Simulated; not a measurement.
# Se4Co6K2, r2SCAN: a self-consistent calculation at fixed positions

Program: an electronic-structure code (development build), plane waves with its own PAW datasets. The cell is a crystal's, with a point defect. It was generated, and needn't be a real material.

## Input

Lengths are in Å, energies in eV and positions fractional. Keys for the starting density, mixing and convergence are left out.

```yaml
crystal:
  lattice:
    - [0.108576, 3.923712, -0.010272]
    - [7.569337, -1.756427, -0.14361]
    - [3.3546, 0.105727, -8.120818]
  atoms:
    - { symbol: Se, position: [0.220979, 0.38765, 0.326385] }
    - { symbol: Se, position: [0.821388, 0.609915, 0.698622] }
    - { symbol: Co, position: [0.518747, 0.05504, 0.75022] }
    - { symbol: Se, position: [0.484583, 0.967822, 0.243052] }
    - { symbol: Co, position: [0.070982, 0.132809, 0.611812] }
    - { symbol: Co, position: [0.953209, 0.878704, 0.399186] }
    - { symbol: Co, position: [0.300168, 0.619485, 0.452398] }
    - { symbol: Se, position: [0.716042, 0.372768, 0.559951] }
    - { symbol: Co, position: [0.408685, 0.814613, 0.614406] }
    - { symbol: Co, position: [0.572285, 0.180298, 0.374589] }
    - { symbol: K, position: [0.146034, 0.264219, 0.958534] }
    - { symbol: K, position: [0.877706, 0.725934, 0.043322] }
kpoints:
  mp_grid: { grid: [5, 3, 3], shift: [0.0, 0.5, 0.0] }
magnetization:
  spin_polarized: false
scf:
  occupations: { method: fermi_dirac }
  lower_state_search: "off"
hamiltonian:
  pseudopotentials: { kind: paw }
  xc: r2scan
basis:
  ecutwfc: 500
```

## Result

- Free energy: -55782.4728 eV per cell, -4648.5394 eV per atom (its zero depends on the PAW datasets)
- Energy extrapolated to zero smearing: -55782.1529 eV per cell
- Valence electrons: 184
- k-points at the start of the run: 23
- Spin: not polarised

Electrons near each atom are the smooth valence density's integral over a sphere (radii in Å: Se 1.40, Co 1.39, K 1.40). The spheres may overlap, only waves up to 11 Å⁻¹ are summed, and the values aren't ionic charges.

| Atom | Electrons |
|---|---|
| Se 1 | 15.23 |
| Se 2 | 15.12 |
| Co 3 | 16.64 |
| Se 4 | 15.27 |
| Co 5 | 16.70 |
| Co 6 | 16.70 |
| Co 7 | 16.59 |
| Se 8 | 15.25 |
| Co 9 | 16.59 |
| Co 10 | 16.72 |
| K 11 | 7.85 |
| K 12 | 7.82 |

Long-wave Fourier components of the smooth valence density, as its integral over the cell times exp(-iG·r), in electrons:

| h k l | d, Å | Re | Im |
|---|---|---|---|
| 0 0 1 | 8.054 | -74.0 | 2.85 |
| 0 1 0 | 6.983 | 18.6 | -2.91 |
| 0 1 1 | 6.784 | -2.32 | -0.76 |
| 0 1 -1 | 4.467 | 4.29 | 0.25 |
| 0 1 2 | 4.312 | -11.0 | 2.98 |
| 0 0 2 | 4.027 | -4.54 | 0.62 |
| 1 0 0 | 3.822 | -15.8 | -5.87 |
| 0 2 1 | 3.806 | 30.8 | -2.92 |
| 1 -1 0 | 3.727 | -18.5 | -3.61 |
| 1 0 1 | 3.614 | -6.18 | 8.55 |
| 1 -1 -1 | 3.524 | -0.24 | 0.43 |
| 0 2 0 | 3.491 | -3.60 | -6.81 |
| 0 2 2 | 3.392 | -41.4 | 8.95 |
| 1 0 -1 | 3.312 | 21.0 | 2.81 |

This state isn't known to be the ground state.
